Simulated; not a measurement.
# OsN2H6, r2SCAN: a self-consistent calculation at fixed positions

Program: an electronic-structure code (development build), plane waves with its own PAW datasets. The system is an isolated atom, molecule or cluster in a periodic box.

## Input

Lengths are in Å, energies in eV and positions fractional. Keys for the starting density, mixing and convergence are left out.

```yaml
crystal:
  lattice:
    - [13.561045, 0.0, 0.0]
    - [0.0, 13.561045, 0.0]
    - [0.0, 0.0, 13.561045]
  atoms:
    - { symbol: Os, position: [0.5, 0.5, 0.5], spin: 2 }
    - { symbol: "N", position: [0.623003733, 0.5, 0.585331444] }
    - { symbol: H, position: [0.605253586, 0.5, 0.658422451] }
    - { symbol: H, position: [0.665251006, 0.4392289, 0.571937254] }
    - { symbol: H, position: [0.665251006, 0.5607711, 0.571937254] }
    - { symbol: "N", position: [0.376996267, 0.5, 0.585331444] }
    - { symbol: H, position: [0.394746414, 0.5, 0.658422451] }
    - { symbol: H, position: [0.334748994, 0.5607711, 0.571937254] }
    - { symbol: H, position: [0.334748994, 0.4392289, 0.571937254] }
kpoints:
  mp_grid: { grid: [1, 1, 1], shift: [0.0, 0.0, 0.0] }
magnetization:
  spin_polarized: true
scf:
  occupations: { method: fermi_dirac }
hamiltonian:
  pseudopotentials: { kind: paw }
  xc: r2scan
basis:
  ecutwfc: 500
```

## Result

- Free energy: -12257.4722 eV per cell, -1361.9414 eV per atom (its zero depends on the PAW datasets)
- Energy extrapolated to zero smearing: -12257.4710 eV per cell
- Valence electrons: 32
- k-points at the start of the run: 1 (the crystal's symmetry wasn't imposed)
- Spin: collinear, with every site's spin moment under 0.01 μB

Electrons near each atom are the smooth valence density's integral over a sphere (radii in Å: Os 1.40, N 1.02, H 0.66). The spheres may overlap, only waves up to 11 Å⁻¹ are summed, and the values aren't ionic charges.

| Atom | Electrons |
|---|---|
| Os 1 | 14.82 |
| N 2 | 5.56 |
| H 3 | 0.95 |
| H 4 | 0.95 |
| H 5 | 0.95 |
| N 6 | 5.56 |
| H 7 | 0.95 |
| H 8 | 0.95 |
| H 9 | 0.95 |

Long-wave Fourier components of the smooth valence density, as its integral over the cell times exp(-iG·r), in electrons:

| h k l | d, Å | Re | Im |
|---|---|---|---|
| 0 0 1 | 13.561 | -28.6 | 7.95 |
| 0 1 0 | 13.561 | -30.8 | 0.00 |
| 1 0 0 | 13.561 | -26.3 | 0.00 |
| 0 1 1 | 9.589 | 27.5 | -7.71 |
| 0 1 -1 | 9.589 | 27.5 | 7.71 |
| 1 0 1 | 9.589 | 23.8 | -5.37 |
| 1 0 -1 | 9.589 | 23.8 | 5.37 |
| 1 1 0 | 9.589 | 25.3 | 0.00 |
| 1 -1 0 | 9.589 | 25.3 | 0.00 |
| 1 1 1 | 7.830 | -22.9 | 5.22 |
| 1 1 -1 | 7.830 | -22.9 | -5.22 |
| 1 -1 1 | 7.830 | -22.9 | 5.22 |
| 1 -1 -1 | 7.830 | -22.9 | -5.22 |
| 0 0 2 | 6.780 | 20.3 | -12.2 |

This state isn't known to be the ground state.
